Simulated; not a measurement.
# N2F6H6Ga2, PBE: a self-consistent calculation at fixed positions

Program: an electronic-structure code (development build), plane waves with its own PAW datasets. The cell comes from a database entry, at a slightly scaled volume.

## Input

Lengths are in Å, energies in eV and positions fractional. Keys for the starting density, mixing and convergence are left out.

```yaml
crystal:
  lattice:
    - [-5.471016, 0.0, 0.0]
    - [0.0, -5.471016, 0.0]
    - [0.0, 2.735508, 4.95566]
  atoms:
    - { symbol: "N", position: [0.769, 0.34, 0.18] }
    - { symbol: "N", position: [0.231, 0.84, 0.18] }
    - { symbol: F, position: [0.7237, 0.958, 0.416] }
    - { symbol: F, position: [0.2763, 0.458, 0.416] }
    - { symbol: F, position: [0.5, 0.4076, 0.8152] }
    - { symbol: F, position: [0.5, 0.9076, 0.8152] }
    - { symbol: H, position: [0.717293, 0.545503, 0.270156] }
    - { symbol: H, position: [0.282707, 0.724653, 0.270156] }
    - { symbol: H, position: [0.282707, 0.045503, 0.270156] }
    - { symbol: H, position: [0.717293, 0.224653, 0.270156] }
    - { symbol: Ga, position: [0.7495, 0.1532, 0.8064] }
    - { symbol: Ga, position: [0.2505, 0.6532, 0.8064] }
    - { symbol: H, position: [0.935, 0.367, 0.234] }
    - { symbol: H, position: [0.065, 0.867, 0.234] }
    - { symbol: F, position: [0.0, 0.3878, 0.7756] }
    - { symbol: F, position: [0.0, 0.8878, 0.7756] }
kpoints:
  mp_grid: { grid: [4, 4, 4], shift: [0.0, 0.0, 0.0] }
magnetization:
  spin_polarized: false
scf:
  occupations: { method: fermi_dirac }
  lower_state_search: "off"
hamiltonian:
  pseudopotentials: { kind: paw }
  xc: pbe
basis:
  ecutwfc: 420
```

## Result

- Free energy: -13286.6005 eV per cell, -830.4125 eV per atom (its zero depends on the PAW datasets)
- Energy extrapolated to zero smearing: -13286.6005 eV per cell
- Valence electrons: 84
- k-points at the start of the run: 21
- Spin: not polarised

Electrons near each atom are the smooth valence density's integral over a sphere (radii in Å: N 1.02, F 0.96, H 0.66, Ga 1.40). The spheres may overlap, only waves up to 11 Å⁻¹ are summed, and the values aren't ionic charges.

| Atom | Electrons |
|---|---|
| N 1 | 5.67 |
| N 2 | 5.67 |
| F 3 | 6.70 |
| F 4 | 6.70 |
| F 5 | 6.76 |
| F 6 | 6.76 |
| H 7 | 0.93 |
| H 8 | 0.93 |
| H 9 | 0.93 |
| H 10 | 0.93 |
| Ga 11 | 13.10 |
| Ga 12 | 13.10 |
| H 13 | 1.11 |
| H 14 | 1.11 |
| F 15 | 6.76 |
| F 16 | 6.76 |

Long-wave Fourier components of the smooth valence density, as its integral over the cell times exp(-iG·r), in electrons:

| h k l | d, Å | Re | Im |
|---|---|---|---|
| 1 0 0 | 5.471 | -0.41 | 0.00 |
| 0 0 1 | 4.956 | 7.09 | 26.0 |
| 1 0 1 | 3.673 | -0.58 | 0.28 |
| 1 0 -1 | 3.673 | -0.58 | -0.28 |
| 1 1 0 | 3.604 | 20.7 | 16.9 |
| 1 1 -1 | 3.604 | 20.7 | -16.9 |
| 1 -1 0 | 3.604 | -20.7 | 16.9 |
| 1 -1 1 | 3.604 | -20.7 | -16.9 |
| 0 2 -1 | 2.736 | -13.5 | 0.00 |
| 2 0 0 | 2.736 | -13.5 | 0.00 |
| 1 1 1 | 2.512 | 1.19 | 2.10 |
| 1 1 -2 | 2.512 | 1.19 | -2.10 |
| 1 -1 2 | 2.512 | -1.19 | -2.10 |
| 1 -1 -1 | 2.512 | -1.19 | 2.10 |

This state isn't known to be the ground state.
